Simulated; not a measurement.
# Y3P3Si4Ca2Be4, a composed functional: a self-consistent calculation at fixed positions

Program: an electronic-structure code (development build), plane waves with its own PAW datasets. The cell is a stack of two films. It was generated, and needn't be a real material.

## Input

Lengths are in Å, energies in eV and positions fractional. Keys for the starting density, mixing and convergence are left out.

```yaml
crystal:
  lattice:
    - [3.976006, -0.066872, 0.040195]
    - [0.066872, -3.930348, -0.156278]
    - [0.192188, 0.747216, 19.301706]
  atoms:
    - { symbol: "Y", position: [0.022661, 0.072544, 0.073075] }
    - { symbol: "Y", position: [0.571851, 0.556725, 0.222238] }
    - { symbol: "Y", position: [0.044499, 0.088858, 0.381775] }
    - { symbol: P, position: [0.582821, 0.519277, 0.077275] }
    - { symbol: P, position: [0.045074, 0.052697, 0.225157] }
    - { symbol: P, position: [0.548338, 0.553671, 0.367889] }
    - { symbol: Si, position: [0.677516, 0.679889, 0.816132] }
    - { symbol: Si, position: [0.142028, 0.224952, 0.950525] }
    - { symbol: Ca, position: [0.626591, 0.705435, 0.496534] }
    - { symbol: Ca, position: [0.149975, 0.189681, 0.759112] }
    - { symbol: Be, position: [0.666692, 0.709171, 0.691502] }
    - { symbol: Be, position: [0.159563, 0.250869, 0.571652] }
    - { symbol: Si, position: [0.638109, 0.252154, 0.631134] }
    - { symbol: Si, position: [0.125098, 0.740859, 0.631695] }
    - { symbol: Be, position: [0.673144, 0.255837, 0.886181] }
    - { symbol: Be, position: [0.139473, 0.736351, 0.893625] }
kpoints:
  mp_grid: { grid: [5, 5, 1], shift: [0.5, 0.5, 0.0] }
magnetization:
  spin_polarized: false
scf:
  occupations: { method: fermi_dirac, width: 0.1117 }
  lower_state_search: "off"
hamiltonian:
  pseudopotentials: { kind: paw }
  xc: { exchange: { rpbe: 0.56, rpw86: 0.44 }, correlation: vwn5 }
basis:
  ecutwfc: 420
```

## Result

- Free energy: -20798.5390 eV per cell, -1299.9087 eV per atom (its zero depends on the PAW datasets)
- Energy extrapolated to zero smearing: -20798.4294 eV per cell
- Valence electrons: 92
- k-points at the start of the run: 13
- Spin: not polarised

Electrons near each atom are the smooth valence density's integral over a sphere (radii in Å: Y 1.40, P 1.39, Si 1.40, Ca 1.40, Be 1.31). The spheres may overlap, only waves up to 11 Å⁻¹ are summed, and the values aren't ionic charges.

| Atom | Electrons |
|---|---|
| Y 1 | 9.09 |
| Y 2 | 8.94 |
| Y 3 | 8.90 |
| P 4 | 4.73 |
| P 5 | 4.71 |
| P 6 | 4.81 |
| Si 7 | 3.44 |
| Si 8 | 3.51 |
| Ca 9 | 8.59 |
| Ca 10 | 8.57 |
| Be 11 | 2.31 |
| Be 12 | 2.14 |
| Si 13 | 3.55 |
| Si 14 | 3.55 |
| Be 15 | 1.91 |
| Be 16 | 1.91 |

Long-wave Fourier components of the smooth valence density, as its integral over the cell times exp(-iG·r), in electrons:

| h k l | d, Å | Re | Im |
|---|---|---|---|
| 0 0 1 | 19.253 | -3.30 | -8.17 |
| 0 0 2 | 9.627 | -4.25 | -2.10 |
| 0 0 3 | 6.418 | -2.04 | -11.2 |
| 0 0 4 | 4.813 | 2.58 | -2.54 |
| 1 0 0 | 3.974 | 4.66 | 1.52 |
| 0 1 0 | 3.920 | 2.14 | -3.97 |
| 1 0 1 | 3.909 | 11.4 | -1.07 |
| 0 1 -1 | 3.901 | -1.48 | -9.33 |
| 1 0 -1 | 3.875 | 0.31 | -6.50 |
| 0 0 5 | 3.851 | 4.47 | -3.64 |
| 0 1 1 | 3.783 | 5.39 | -5.59 |
| 0 1 -2 | 3.735 | 1.51 | 3.55 |
| 1 0 2 | 3.702 | 2.11 | 6.37 |
| 1 0 -2 | 3.645 | -1.96 | 2.63 |

This state isn't known to be the ground state.
